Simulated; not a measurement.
# Mg2Ti2O6, r2SCAN: a self-consistent calculation at fixed positions

Program: an electronic-structure code (development build), plane waves with its own PAW datasets. The cell is strained, with displaced atoms. It was generated, and needn't be a real material.

## Input

Lengths are in Å, energies in eV and positions fractional. Keys for the starting density, mixing and convergence are left out.

```yaml
crystal:
  lattice:
    - [2.253258, -4.277753, -0.045329]
    - [2.308648, -1.581417, -4.092428]
    - [5.391235, 0.02301, -0.057322]
  atoms:
    - { symbol: Mg, position: [0.628607, 0.672547, 0.07205] }
    - { symbol: Mg, position: [0.38588, 0.34553, 0.925862] }
    - { symbol: Ti, position: [0.863018, 0.839862, 0.443824] }
    - { symbol: Ti, position: [0.131422, 0.138337, 0.585928] }
    - { symbol: O, position: [0.060842, 0.752113, 0.747351] }
    - { symbol: O, position: [0.455933, 0.035406, 0.767416] }
    - { symbol: O, position: [0.768064, 0.436671, 0.754984] }
    - { symbol: O, position: [0.990279, 0.264231, 0.224755] }
    - { symbol: O, position: [0.547222, 0.924256, 0.24866] }
    - { symbol: O, position: [0.275342, 0.518451, 0.259482] }
kpoints:
  mp_grid: { grid: [5, 5, 4], shift: [0.0, 0.5, 0.0] }
magnetization:
  spin_polarized: false
scf:
  occupations: { method: fermi_dirac }
  lower_state_search: "off"
hamiltonian:
  pseudopotentials: { kind: paw }
  xc: r2scan
basis:
  ecutwfc: 500
```

## Result

- Free energy: -12286.8077 eV per cell, -1228.6808 eV per atom (its zero depends on the PAW datasets)
- Energy extrapolated to zero smearing: -12286.8077 eV per cell
- Valence electrons: 80
- k-points at the start of the run: 51
- Spin: not polarised

Electrons near each atom are the smooth valence density's integral over a sphere (radii in Å: Mg 1.40, Ti 1.40, O 0.95). The spheres may overlap, only waves up to 11 Å⁻¹ are summed, and the values aren't ionic charges.

| Atom | Electrons |
|---|---|
| Mg 1 | 11.05 |
| Mg 2 | 10.65 |
| Ti 3 | 11.44 |
| Ti 4 | 12.17 |
| O 5 | 5.87 |
| O 6 | 5.86 |
| O 7 | 5.90 |
| O 8 | 5.78 |
| O 9 | 5.86 |
| O 10 | 5.82 |

Long-wave Fourier components of the smooth valence density, as the integral over the cell of the density times exp(-iG·r), in electrons:

| h k l | d, Å | Re | Im |
|---|---|---|---|
| 0 0 1 | 4.542 | -0.33 | 1.57 |
| 1 1 1 | 4.074 | -0.80 | 1.67 |
| 0 1 0 | 4.060 | 1.30 | 0.99 |
| 1 0 0 | 3.985 | -0.34 | -0.80 |
| 0 1 1 | 3.645 | -7.66 | 0.40 |
| 1 1 0 | 3.580 | -12.1 | -1.55 |
| 1 0 1 | 3.556 | -14.3 | 2.03 |
| 1 1 2 | 2.678 | -20.7 | 2.73 |
| 0 1 -1 | 2.644 | -18.6 | -3.08 |
| 1 0 -1 | 2.637 | -20.4 | -1.21 |
| 1 2 1 | 2.478 | 12.9 | -2.30 |
| 1 -1 0 | 2.431 | 14.4 | 1.12 |
| 2 1 1 | 2.417 | 14.2 | 0.61 |
| 0 1 2 | 2.313 | 1.44 | 0.16 |

This state isn't known to be the ground state.
